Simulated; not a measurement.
# Pt2ReO6Mg, r2SCAN: a self-consistent calculation at fixed positions

Program: an electronic-structure code (development build), plane waves with its own PAW datasets. The cell is a known structure type with other elements put in, at an estimated volume. It was generated, and needn't be a real material.

## Input

Lengths are in Å, energies in eV and positions fractional. Keys for the starting density, mixing and convergence are left out.

```yaml
crystal:
  lattice:
    - [0.0, 3.528827, 3.528827]
    - [3.528827, 0.0, 3.528827]
    - [3.528827, 3.528827, 0.0]
  atoms:
    - { symbol: Pt, position: [0.25, 0.25, 0.25] }
    - { symbol: Pt, position: [0.75, 0.75, 0.75] }
    - { symbol: Re, position: [0.0, 0.0, 0.0] }
    - { symbol: O, position: [0.7575, 0.2425, 0.2425] }
    - { symbol: O, position: [0.2425, 0.7575, 0.2425] }
    - { symbol: O, position: [0.2425, 0.7575, 0.7575] }
    - { symbol: O, position: [0.7575, 0.2425, 0.7575] }
    - { symbol: O, position: [0.2425, 0.2425, 0.7575] }
    - { symbol: O, position: [0.7575, 0.7575, 0.2425] }
    - { symbol: Mg, position: [0.5, 0.5, 0.5] }
kpoints:
  mp_grid: { grid: [5, 5, 5], shift: [0.0, 0.0, 0.0] }
magnetization:
  spin_polarized: false
scf:
  occupations: { method: fermi_dirac, width: 0.1291 }
  lower_state_search: "off"
hamiltonian:
  pseudopotentials: { kind: paw }
  xc: r2scan
basis:
  ecutwfc: 500
```

## Result

- Free energy: -41276.7508 eV per cell, -4127.6751 eV per atom (its zero depends on the PAW datasets)
- Energy extrapolated to zero smearing: -41276.5039 eV per cell
- Valence electrons: 97
- k-points at the start of the run: 10
- Spin: not polarised

Electrons near each atom are the smooth valence density's integral over a sphere (radii in Å: Pt 1.40, Re 1.40, O 0.95, Mg 1.40). The spheres may overlap, only waves up to 11 Å⁻¹ are summed, and the values aren't ionic charges.

| Atom | Electrons |
|---|---|
| Pt 1 | 16.73 |
| Pt 2 | 16.73 |
| Re 3 | 17.92 |
| O 4 | 6.03 |
| O 5 | 6.03 |
| O 6 | 6.03 |
| O 7 | 6.03 |
| O 8 | 6.03 |
| O 9 | 6.03 |
| Mg 10 | 12.25 |

Long-wave Fourier components of the smooth valence density, as its integral over the cell times exp(-iG·r), in electrons:

| h k l | d, Å | Re | Im |
|---|---|---|---|
| 0 1 0 | 4.075 | 3.63 | 0.00 |
| 1 0 0 | 4.075 | 3.63 | 0.00 |
| 0 0 1 | 4.075 | 3.63 | 0.00 |
| 1 1 1 | 4.075 | 3.63 | 0.00 |
| 1 1 0 | 3.529 | 2.07 | 0.00 |
| 0 1 1 | 3.529 | 2.07 | 0.00 |
| 1 0 1 | 3.529 | 2.07 | 0.00 |
| 0 1 -1 | 2.495 | 23.3 | 0.00 |
| 1 0 -1 | 2.495 | 23.3 | 0.00 |
| 1 2 1 | 2.495 | 23.3 | 0.00 |
| 1 -1 0 | 2.495 | 23.3 | 0.00 |
| 2 1 1 | 2.495 | 23.3 | 0.00 |
| 1 1 2 | 2.495 | 23.3 | 0.00 |
| 0 2 1 | 2.128 | -1.21 | 0.00 |

This state isn't known to be the ground state.
